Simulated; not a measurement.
# I2Ga2S4, revPBE: a self-consistent calculation at fixed positions

Program: an electronic-structure code (development build), plane waves with its own PAW datasets. The cell is a known structure type with other elements put in, then strained and with its atoms displaced. It was generated, and needn't be a real material.

## Input

Lengths are in Å, energies in eV and positions fractional. Keys for the starting density, mixing and convergence are left out.

```yaml
crystal:
  lattice:
    - [0.067525, 5.89554, 0.020927]
    - [5.935931, 0.067525, 0.055048]
    - [2.947822, 2.961039, -5.646596]
  atoms:
    - { symbol: I, position: [0.980222, 0.00185, 0.007798] }
    - { symbol: I, position: [0.758133, 0.271434, 0.508924] }
    - { symbol: Ga, position: [0.51675, 0.482695, 0.019441] }
    - { symbol: Ga, position: [0.273156, 0.759641, 0.474058] }
    - { symbol: S, position: [0.366485, 0.400192, 0.742258] }
    - { symbol: S, position: [0.584641, 0.101135, 0.254429] }
    - { symbol: S, position: [0.878629, 0.839886, 0.751651] }
    - { symbol: S, position: [0.164708, 0.609041, 0.25101] }
kpoints:
  mp_grid: { grid: [4, 4, 3], shift: [0.0, 0.5, 0.5] }
magnetization:
  spin_polarized: false
scf:
  occupations: { method: fermi_dirac, width: 0.0216 }
  lower_state_search: "off"
hamiltonian:
  pseudopotentials: { kind: paw }
  xc: revpbe
basis:
  ecutwfc: 420
```

## Result

- Free energy: -26226.8486 eV per cell, -3278.3561 eV per atom (its zero depends on the PAW datasets)
- Energy extrapolated to zero smearing: -26226.8457 eV per cell
- Valence electrons: 84
- k-points at the start of the run: 24
- Spin: not polarised

Electrons near each atom are the smooth valence density's integral over a sphere (radii in Å: I 1.40, Ga 1.40, S 1.32). The spheres may overlap, only waves up to 11 Å⁻¹ are summed, and the values aren't ionic charges.

| Atom | Electrons |
|---|---|
| I 1 | 15.13 |
| I 2 | 15.11 |
| Ga 3 | 11.95 |
| Ga 4 | 12.07 |
| S 5 | 5.27 |
| S 6 | 5.44 |
| S 7 | 5.30 |
| S 8 | 5.36 |

Long-wave Fourier components of the smooth valence density, as its integral over the cell times exp(-iG·r), in electrons:

| h k l | d, Å | Re | Im |
|---|---|---|---|
| 0 0 1 | 5.684 | -0.28 | -3.11 |
| 0 1 0 | 5.301 | 0.54 | -2.66 |
| 1 0 0 | 5.247 | 0.50 | 3.96 |
| 0 1 1 | 5.221 | 5.67 | 0.73 |
| 1 0 1 | 5.218 | 0.20 | 2.90 |
| 1 1 1 | 4.230 | 0.07 | 3.35 |
| 1 -1 0 | 4.135 | -0.24 | 0.14 |
| 1 1 0 | 3.423 | 40.0 | 9.57 |
| 1 1 2 | 3.364 | 41.3 | -16.3 |
| 1 -1 1 | 3.357 | 41.2 | 10.8 |
| 1 -1 -1 | 3.331 | 39.5 | -11.5 |
| 0 1 -1 | 3.221 | 1.10 | 0.86 |
| 1 0 -1 | 3.197 | 5.18 | -1.24 |
| 1 0 2 | 3.178 | 5.68 | 5.93 |

This state isn't known to be the ground state.
